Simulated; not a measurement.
# Hg6NaSe8, r2SCAN: a self-consistent calculation at fixed positions

Program: an electronic-structure code (development build), plane waves with its own PAW datasets. The cell is a known structure type with other elements put in, then strained and with its atoms displaced. It was generated, and needn't be a real material.

## Input

Lengths are in Å, energies in eV and positions fractional. Keys for the starting density, mixing and convergence are left out.

```yaml
crystal:
  lattice:
    - [4.942704, 2.829921, 4.031055]
    - [-4.994906, 2.869871, 4.066763]
    - [0.008497, -5.703547, 4.051566]
  atoms:
    - { symbol: Hg, position: [0.418485, 0.55933, 0.222992] }
    - { symbol: Hg, position: [0.223423, 0.429275, 0.555518] }
    - { symbol: Hg, position: [0.561626, 0.228291, 0.432805] }
    - { symbol: Hg, position: [0.573916, 0.446794, 0.75966] }
    - { symbol: Hg, position: [0.773177, 0.591382, 0.454751] }
    - { symbol: Hg, position: [0.440427, 0.775422, 0.58124] }
    - { symbol: Na, position: [0.973791, 0.008694, 0.011039] }
    - { symbol: Se, position: [0.766888, 0.378645, 0.09417] }
    - { symbol: Se, position: [0.099291, 0.76658, 0.360613] }
    - { symbol: Se, position: [0.376182, 0.103328, 0.756688] }
    - { symbol: Se, position: [0.241842, 0.614434, 0.889228] }
    - { symbol: Se, position: [0.875993, 0.24908, 0.629124] }
    - { symbol: Se, position: [0.642105, 0.871228, 0.249268] }
    - { symbol: Se, position: [0.231942, 0.242691, 0.250894] }
    - { symbol: Se, position: [0.774112, 0.777342, 0.763502] }
kpoints:
  mp_grid: { grid: [3, 3, 3], shift: [0.0, 0.0, 0.5] }
magnetization:
  spin_polarized: false
scf:
  occupations: { method: fermi_dirac }
  lower_state_search: "off"
hamiltonian:
  pseudopotentials: { kind: paw }
  xc: r2scan
basis:
  ecutwfc: 500
```

## Result

- Free energy: -128276.1539 eV per cell, -8551.7436 eV per atom (its zero depends on the PAW datasets)
- Energy extrapolated to zero smearing: -128275.9731 eV per cell
- Valence electrons: 257
- k-points at the start of the run: 14
- Spin: not polarised

Electrons near each atom are the smooth valence density's integral over a sphere (radii in Å: Hg 1.40, Na 1.40, Se 1.40). The spheres may overlap, only waves up to 11 Å⁻¹ are summed, and the values aren't ionic charges.

| Atom | Electrons |
|---|---|
| Hg 1 | 18.73 |
| Hg 2 | 18.76 |
| Hg 3 | 18.72 |
| Hg 4 | 18.78 |
| Hg 5 | 18.81 |
| Hg 6 | 18.73 |
| Na 7 | 8.24 |
| Se 8 | 14.89 |
| Se 9 | 14.93 |
| Se 10 | 14.99 |
| Se 11 | 14.97 |
| Se 12 | 15.00 |
| Se 13 | 15.00 |
| Se 14 | 15.07 |
| Se 15 | 15.05 |

Long-wave Fourier components of the smooth valence density, as its integral over the cell times exp(-iG·r), in electrons:

| h k l | d, Å | Re | Im |
|---|---|---|---|
| 0 1 0 | 7.051 | -46.9 | 3.21 |
| 0 0 1 | 6.996 | -48.3 | 2.72 |
| 1 0 0 | 6.978 | -42.8 | 3.63 |
| 0 1 1 | 4.970 | 12.6 | -1.01 |
| 1 -1 0 | 4.969 | 15.0 | 3.45 |
| 0 1 -1 | 4.963 | 8.72 | 0.39 |
| 1 0 1 | 4.952 | 11.1 | -4.74 |
| 1 1 0 | 4.951 | 9.44 | 3.99 |
| 1 0 -1 | 4.929 | 17.5 | 4.36 |
| 1 -1 1 | 4.056 | 11.4 | -2.14 |
| 1 1 1 | 4.050 | 29.7 | 0.42 |
| 1 -1 -1 | 4.046 | 7.03 | 9.30 |
| 1 1 -1 | 4.033 | 13.1 | -1.31 |
| 0 2 0 | 3.526 | -25.9 | 2.90 |

This state isn't known to be the ground state.
